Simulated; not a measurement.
# Be2Hg, LDA with spin-orbit coupling: a self-consistent calculation at fixed positions

Program: an electronic-structure code (development build), plane waves with its own PAW datasets. The cell is a known structure type with other elements put in, then strained and with its atoms displaced. It was generated, and needn't be a real material.

## Input

Lengths are in Å, energies in eV and positions fractional. Keys for the starting density, mixing and convergence are left out.

```yaml
crystal:
  lattice:
    - [-0.073461, 2.594374, 2.554007]
    - [2.554282, -0.06875, 2.549296]
    - [2.54349, 2.578871, -0.057958]
  atoms:
    - { symbol: Be, position: [0.27671, 0.278789, 0.214321] }
    - { symbol: Be, position: [0.660178, 0.862156, 0.766655] }
    - { symbol: Hg, position: [0.062942, 0.97845, 0.019974] }
kpoints:
  mp_grid: { grid: [6, 6, 6], shift: [0.0, 0.5, 0.0] }
magnetization:
  noncollinear: true
  spin_orbit: true
scf:
  occupations: { method: fermi_dirac }
hamiltonian:
  pseudopotentials: { kind: paw_fr }
  xc: lda
basis:
  ecutwfc: 420
```

## Result

- Free energy: -13734.7550 eV per cell, -4578.2517 eV per atom (its zero depends on the PAW datasets)
- Energy extrapolated to zero smearing: -13734.7379 eV per cell
- Valence electrons: 24
- k-points at the start of the run: 108
- Spin: spinor wavefunctions, with every site's spin moment under 0.01 μB

Electrons near each atom are the smooth valence density's integral over a sphere (radii in Å: Be 1.31, Hg 1.40). The spheres may overlap, only waves up to 11 Å⁻¹ are summed, and the values aren't ionic charges.

| Atom | Electrons |
|---|---|
| Be 1 | 2.78 |
| Be 2 | 3.40 |
| Hg 3 | 19.45 |

Long-wave Fourier components of the smooth valence density, as its integral over the cell times exp(-iG·r), in electrons:

| h k l | d, Å | Re | Im |
|---|---|---|---|
| 1 0 0 | 3.033 | 11.0 | -4.99 |
| 0 1 0 | 3.024 | 12.7 | 1.59 |
| 0 0 1 | 3.009 | 12.6 | -1.55 |
| 1 1 1 | 2.920 | 11.1 | -4.57 |
| 1 0 1 | 2.619 | 8.72 | -5.71 |
| 0 1 1 | 2.584 | 10.2 | 0.39 |
| 1 1 0 | 2.580 | 9.66 | -2.63 |
| 1 -1 0 | 1.871 | 5.78 | -3.43 |
| 0 1 -1 | 1.858 | 6.54 | 1.68 |
| 1 0 -1 | 1.849 | 6.34 | -1.81 |
| 2 1 1 | 1.819 | 4.48 | -4.52 |
| 1 1 2 | 1.810 | 5.56 | -3.11 |
| 1 2 1 | 1.803 | 6.13 | -1.59 |
| 1 -1 1 | 1.595 | 3.85 | -3.02 |

This state isn't known to be the ground state.
